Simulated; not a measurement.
# RbZn4As3, r2SCAN: a self-consistent calculation at fixed positions

Program: an electronic-structure code (development build), plane waves with its own PAW datasets. The cell matches entry 4326074 of the Crystallography Open Database, at 1.029 times its volume per atom.

## Input

Lengths are in Å, energies in eV and positions fractional. Keys for the starting density, mixing and convergence are left out.

```yaml
crystal:
  lattice:
    - [4.211545, 0.0, 0.0]
    - [0.0, 4.211545, 0.0]
    - [0.0, 0.0, 10.454656]
  atoms:
    - { symbol: Rb, position: [0.0, 0.0, 0.5] }
    - { symbol: Zn, position: [0.0, 0.5, 0.15912] }
    - { symbol: Zn, position: [0.5, 0.0, 0.15912] }
    - { symbol: Zn, position: [0.0, 0.5, 0.84088] }
    - { symbol: Zn, position: [0.5, 0.0, 0.84088] }
    - { symbol: As, position: [0.5, 0.5, 0.29233] }
    - { symbol: As, position: [0.5, 0.5, 0.70767] }
    - { symbol: As, position: [0.0, 0.0, 0.0] }
kpoints:
  mp_grid: { grid: [4, 4, 2], shift: [0.5, 0.5, 0.5] }
magnetization:
  spin_polarized: false
scf:
  occupations: { method: gaussian, width: 0.0718 }
  lower_state_search: "off"
hamiltonian:
  pseudopotentials: { kind: paw }
  xc: r2scan
basis:
  ecutwfc: 500
```

## Result

- Free energy: -31177.7027 eV per cell, -3897.2128 eV per atom (its zero depends on the PAW datasets)
- Energy extrapolated to zero smearing: -31177.7027 eV per cell
- Valence electrons: 102
- k-points at the start of the run: 3
- Spin: not polarised

Electrons near each atom are the smooth valence density's integral over a sphere (radii in Å: Rb 1.40, Zn 1.40, As 1.40). The spheres may overlap, only waves up to 11 Å⁻¹ are summed, and the values aren't ionic charges.

| Atom | Electrons |
|---|---|
| Rb 1 | 7.50 |
| Zn 2 | 11.21 |
| Zn 3 | 11.21 |
| Zn 4 | 11.21 |
| Zn 5 | 11.21 |
| As 6 | 14.20 |
| As 7 | 14.20 |
| As 8 | 14.23 |

Long-wave Fourier components of the smooth valence density, as its integral over the cell times exp(-iG·r), in electrons:

| h k l | d, Å | Re | Im |
|---|---|---|---|
| 0 0 1 | 10.455 | 23.6 | 0.00 |
| 0 0 2 | 5.227 | -20.2 | 0.00 |
| 0 1 0 | 4.212 | -6.46 | 0.00 |
| 1 0 0 | 4.212 | -6.46 | 0.00 |
| 0 1 1 | 3.906 | 12.4 | 0.00 |
| 0 1 -1 | 3.906 | 12.4 | 0.00 |
| 1 0 1 | 3.906 | 12.4 | 0.00 |
| 1 0 -1 | 3.906 | 12.4 | 0.00 |
| 0 0 3 | 3.485 | -13.9 | 0.00 |
| 0 1 2 | 3.280 | 33.7 | 0.00 |
| 0 1 -2 | 3.280 | 33.7 | 0.00 |
| 1 0 2 | 3.280 | 33.7 | 0.00 |
| 1 0 -2 | 3.280 | 33.7 | 0.00 |
| 1 1 0 | 2.978 | 0.75 | 0.00 |

This state isn't known to be the ground state.
